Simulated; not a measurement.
# In2Ag6, PBE: a self-consistent calculation at fixed positions

Program: an electronic-structure code (development build), plane waves with its own PAW datasets. The cell is strained, with displaced atoms. It was generated, and needn't be a real material.

## Input

Lengths are in Å, energies in eV and positions fractional. Keys for the starting density, mixing and convergence are left out.

```yaml
crystal:
  lattice:
    - [3.919586, -0.299408, -3.948447]
    - [-0.096231, 4.040407, 0.203177]
    - [4.15053, 0.106946, 4.179392]
  atoms:
    - { symbol: In, position: [0.017838, 0.940428, 0.040018] }
    - { symbol: In, position: [0.49497, 0.987871, 0.540465] }
    - { symbol: Ag, position: [0.214204, 0.430489, 0.742183] }
    - { symbol: Ag, position: [0.794756, 0.433444, 0.203779] }
    - { symbol: Ag, position: [0.993481, 0.982081, 0.47147] }
    - { symbol: Ag, position: [0.494902, 0.032061, 0.012999] }
    - { symbol: Ag, position: [0.270162, 0.460163, 0.213854] }
    - { symbol: Ag, position: [0.753666, 0.502845, 0.751903] }
kpoints:
  mp_grid: { grid: [3, 5, 3], shift: [0.5, 0.5, 0.5] }
magnetization:
  spin_polarized: false
scf:
  occupations: { method: fermi_dirac }
  lower_state_search: "off"
hamiltonian:
  pseudopotentials: { kind: paw }
  xc: pbe
basis:
  ecutwfc: 420
```

## Result

- Free energy: -56736.0088 eV per cell, -7092.0011 eV per atom (its zero depends on the PAW datasets)
- Energy extrapolated to zero smearing: -56735.9619 eV per cell
- Valence electrons: 140
- k-points at the start of the run: 23
- Spin: not polarised

Electrons near each atom are the smooth valence density's integral over a sphere (radii in Å: In 1.40, Ag 1.40). The spheres may overlap, only waves up to 11 Å⁻¹ are summed, and the values aren't ionic charges.

| Atom | Electrons |
|---|---|
| In 1 | 11.90 |
| In 2 | 11.59 |
| Ag 3 | 18.27 |
| Ag 4 | 18.46 |
| Ag 5 | 18.32 |
| Ag 6 | 18.38 |
| Ag 7 | 18.36 |
| Ag 8 | 18.28 |

Long-wave Fourier components of the smooth valence density, as its integral over the cell times exp(-iG·r), in electrons:

| h k l | d, Å | Re | Im |
|---|---|---|---|
| 0 0 1 | 5.887 | 8.23 | -3.23 |
| 1 0 0 | 5.540 | 6.56 | -1.50 |
| 1 0 -1 | 4.043 | -9.81 | 4.45 |
| 1 0 1 | 4.026 | -12.2 | -4.73 |
| 0 1 0 | 4.021 | -9.18 | -13.0 |
| 1 -1 0 | 3.431 | -1.58 | -5.78 |
| 0 1 1 | 3.378 | -9.09 | -8.50 |
| 0 1 -1 | 3.266 | -4.14 | 0.53 |
| 1 1 0 | 3.102 | -8.53 | 2.64 |
| 1 -1 -1 | 3.009 | -13.4 | -7.73 |
| 0 0 2 | 2.943 | -9.48 | -18.1 |
| 1 -1 1 | 2.922 | -11.0 | -5.49 |
| 1 1 1 | 2.774 | -5.56 | -11.1 |
| 2 0 0 | 2.770 | -6.55 | 5.30 |

This state isn't known to be the ground state.
